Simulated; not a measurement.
# RhFe3N, a composed functional: a self-consistent calculation at fixed positions

Program: an electronic-structure code (development build), plane waves with its own PAW datasets. The cell is a known structure type with other elements put in, then strained and with its atoms displaced. It was generated, and needn't be a real material.

## Input

Lengths are in Å, energies in eV and positions fractional. Keys for the starting density, mixing and convergence are left out.

```yaml
crystal:
  lattice:
    - [3.7813, 0.110097, -0.061695]
    - [0.110097, 3.81597, -0.073279]
    - [-0.061695, -0.073279, 3.872037]
  atoms:
    - { symbol: Rh, position: [0.987772, 0.976161, 0.984791] }
    - { symbol: Fe, position: [0.982187, 0.493338, 0.511341] }
    - { symbol: Fe, position: [0.496232, 0.994707, 0.49913] }
    - { symbol: Fe, position: [0.494955, 0.507437, 0.984499] }
    - { symbol: "N", position: [0.519807, 0.495524, 0.50678] }
kpoints:
  mp_grid: { grid: [5, 5, 5], shift: [0.5, 0.5, 0.5] }
magnetization:
  spin_polarized: false
scf:
  occupations: { method: fermi_dirac }
  lower_state_search: "off"
hamiltonian:
  pseudopotentials: { kind: paw }
  xc: { exchange: pbe, correlation: pbe }
basis:
  ecutwfc: 420
```

## Result

- Free energy: -20227.5148 eV per cell, -4045.5030 eV per atom (its zero depends on the PAW datasets)
- Energy extrapolated to zero smearing: -20227.3477 eV per cell
- Valence electrons: 70
- k-points at the start of the run: 63
- Spin: not polarised

Electrons near each atom are the smooth valence density's integral over a sphere (radii in Å: Rh 1.40, Fe 1.40, N 1.02). The spheres may overlap, only waves up to 11 Å⁻¹ are summed, and the values aren't ionic charges.

| Atom | Electrons |
|---|---|
| Rh 1 | 16.27 |
| Fe 2 | 16.48 |
| Fe 3 | 16.29 |
| Fe 4 | 16.26 |
| N 5 | 5.25 |

Long-wave Fourier components of the smooth valence density, as its integral over the cell times exp(-iG·r), in electrons:

| h k l | d, Å | Re | Im |
|---|---|---|---|
| 0 0 1 | 3.869 | -4.09 | 3.50 |
| 0 1 0 | 3.809 | -4.12 | 2.28 |
| 1 0 0 | 3.775 | -4.07 | 2.18 |
| 0 1 -1 | 2.765 | 2.13 | 3.27 |
| 1 1 0 | 2.761 | 1.97 | -0.54 |
| 1 0 -1 | 2.744 | 2.26 | -1.52 |
| 0 1 1 | 2.666 | 1.64 | 1.01 |
| 1 0 1 | 2.662 | 1.81 | -0.38 |
| 1 -1 0 | 2.608 | 1.73 | -0.97 |
| 1 1 -1 | 2.301 | 33.6 | 2.75 |
| 1 1 1 | 2.197 | 32.1 | 4.85 |
| 1 -1 1 | 2.167 | 32.0 | 2.19 |
| 1 -1 -1 | 2.159 | 31.9 | -0.02 |
| 0 0 2 | 1.934 | 32.2 | 1.55 |

This state isn't known to be the ground state.
